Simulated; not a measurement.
# Pt5ClZn, a composed functional: a self-consistent calculation at fixed positions

Program: an electronic-structure code (development build), plane waves with its own PAW datasets. The cell is a known structure type with other elements put in, then strained and with its atoms displaced. It was generated, and needn't be a real material.

## Input

Lengths are in Å, energies in eV and positions fractional. Keys for the starting density, mixing and convergence are left out.

```yaml
crystal:
  lattice:
    - [4.112912, -0.040316, 0.031237]
    - [-0.040316, 4.032086, -0.061454]
    - [0.056357, -0.110874, 7.239182]
  atoms:
    - { symbol: Pt, position: [0.033638, 0.501982, 0.280768] }
    - { symbol: Pt, position: [0.465636, 0.043783, 0.313347] }
    - { symbol: Pt, position: [0.896478, 0.455875, 0.673841] }
    - { symbol: Pt, position: [0.455021, 0.047504, 0.716293] }
    - { symbol: Pt, position: [0.975431, 0.995633, 0.000229] }
    - { symbol: Cl, position: [0.982885, 0.095545, 0.523205] }
    - { symbol: Zn, position: [0.438753, 0.509389, 0.996352] }
kpoints:
  mp_grid: { grid: [5, 5, 3], shift: [0.5, 0.0, 0.0] }
magnetization:
  spin_polarized: false
scf:
  occupations: { method: fermi_dirac, width: 0.0163 }
  lower_state_search: "off"
hamiltonian:
  pseudopotentials: { kind: paw }
  xc: { exchange: { rpw86: 0.2, slater: 0.8 }, correlation: lyp }
basis:
  ecutwfc: 420
```

## Result

- Free energy: -65420.1077 eV per cell, -9345.7297 eV per atom (its zero depends on the PAW datasets)
- Energy extrapolated to zero smearing: -65420.1066 eV per cell
- Valence electrons: 109
- k-points at the start of the run: 38
- Spin: not polarised

Electrons near each atom are the smooth valence density's integral over a sphere (radii in Å: Pt 1.40, Cl 1.28, Zn 1.40). The spheres may overlap, only waves up to 11 Å⁻¹ are summed, and the values aren't ionic charges.

| Atom | Electrons |
|---|---|
| Pt 1 | 16.94 |
| Pt 2 | 16.86 |
| Pt 3 | 17.71 |
| Pt 4 | 17.04 |
| Pt 5 | 16.73 |
| Cl 6 | 7.44 |
| Zn 7 | 11.15 |

Long-wave Fourier components of the smooth valence density, as its integral over the cell times exp(-iG·r), in electrons:

| h k l | d, Å | Re | Im |
|---|---|---|---|
| 0 0 1 | 7.236 | 1.03 | 0.45 |
| 1 0 0 | 4.112 | 6.72 | -2.44 |
| 0 1 0 | 4.030 | 6.96 | -12.7 |
| 0 0 2 | 3.618 | -13.3 | -2.53 |
| 1 0 1 | 3.598 | -8.18 | -6.48 |
| 0 1 -1 | 3.567 | -3.26 | 4.28 |
| 1 0 -1 | 3.552 | 8.40 | 0.09 |
| 0 1 1 | 3.476 | 4.66 | 9.06 |
| 1 -1 0 | 2.907 | -17.8 | -5.44 |
| 1 1 0 | 2.851 | -16.1 | -2.18 |
| 1 0 2 | 2.737 | 13.4 | -5.66 |
| 0 1 -2 | 2.734 | 5.64 | -0.63 |
| 1 -1 1 | 2.728 | 31.5 | 8.69 |
| 1 0 -2 | 2.696 | 0.71 | 8.18 |

This state isn't known to be the ground state.
